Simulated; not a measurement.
# Mn2Ca2Ge2, PBE: a self-consistent calculation at fixed positions

Program: an electronic-structure code (development build), plane waves with its own PAW datasets. The cell is strained, with displaced atoms. It was generated, and needn't be a real material.

## Input

Lengths are in Å, energies in eV and positions fractional. Keys for the starting density, mixing and convergence are left out.

```yaml
crystal:
  lattice:
    - [4.091876, -0.122108, -0.08317]
    - [-0.122108, 4.218511, -0.007102]
    - [-0.142943, -0.012206, 7.714944]
  atoms:
    - { symbol: Mn, position: [0.956509, 0.04713, 0.009552] }
    - { symbol: Mn, position: [0.527715, 0.483857, 0.006038] }
    - { symbol: Ca, position: [0.487071, 0.991989, 0.673488] }
    - { symbol: Ca, position: [0.995645, 0.52238, 0.323048] }
    - { symbol: Ge, position: [0.490404, 0.98815, 0.222648] }
    - { symbol: Ge, position: [0.994641, 0.527246, 0.767325] }
kpoints:
  mp_grid: { grid: [5, 4, 3], shift: [0.5, 0.0, 0.0] }
magnetization:
  spin_polarized: false
scf:
  occupations: { method: fermi_dirac }
  lower_state_search: "off"
hamiltonian:
  pseudopotentials: { kind: paw }
  xc: pbe
basis:
  ecutwfc: 420
```

## Result

- Free energy: -20021.4392 eV per cell, -3336.9065 eV per atom (its zero depends on the PAW datasets)
- Energy extrapolated to zero smearing: -20021.2873 eV per cell
- Valence electrons: 78
- k-points at the start of the run: 31
- Spin: not polarised

Electrons near each atom are the smooth valence density's integral over a sphere (radii in Å: Mn 1.40, Ca 1.40, Ge 1.40). The spheres may overlap, only waves up to 11 Å⁻¹ are summed, and the values aren't ionic charges.

| Atom | Electrons |
|---|---|
| Mn 1 | 14.25 |
| Mn 2 | 14.24 |
| Ca 3 | 8.48 |
| Ca 4 | 8.49 |
| Ge 5 | 12.98 |
| Ge 6 | 12.89 |

Long-wave Fourier components of the smooth valence density, as the integral over the cell of the density times exp(-iG·r), in electrons:

| h k l | d, Å | Re | Im |
|---|---|---|---|
| 0 0 1 | 7.710 | 23.8 | -1.36 |
| 0 1 0 | 4.213 | -0.28 | -0.67 |
| 1 0 0 | 4.084 | -0.23 | 4.75 |
| 0 0 2 | 3.855 | -5.64 | -3.84 |
| 0 1 -1 | 3.705 | 0.83 | 4.99 |
| 0 1 1 | 3.689 | -0.69 | -14.6 |
| 1 0 -1 | 3.669 | -0.71 | -4.19 |
| 1 0 1 | 3.552 | -0.91 | 14.5 |
| 1 -1 0 | 3.023 | -11.7 | -0.18 |
| 1 0 -2 | 2.860 | -0.54 | -8.43 |
| 0 1 -2 | 2.851 | 0.85 | 7.24 |
| 1 1 0 | 2.850 | -9.20 | -1.03 |
| 1 -1 -1 | 2.839 | 18.7 | 3.73 |
| 0 1 2 | 2.837 | -0.97 | -20.8 |

This state isn't known to be the ground state. Spin polarisation was switched off, and a magnetic state may lie much lower.
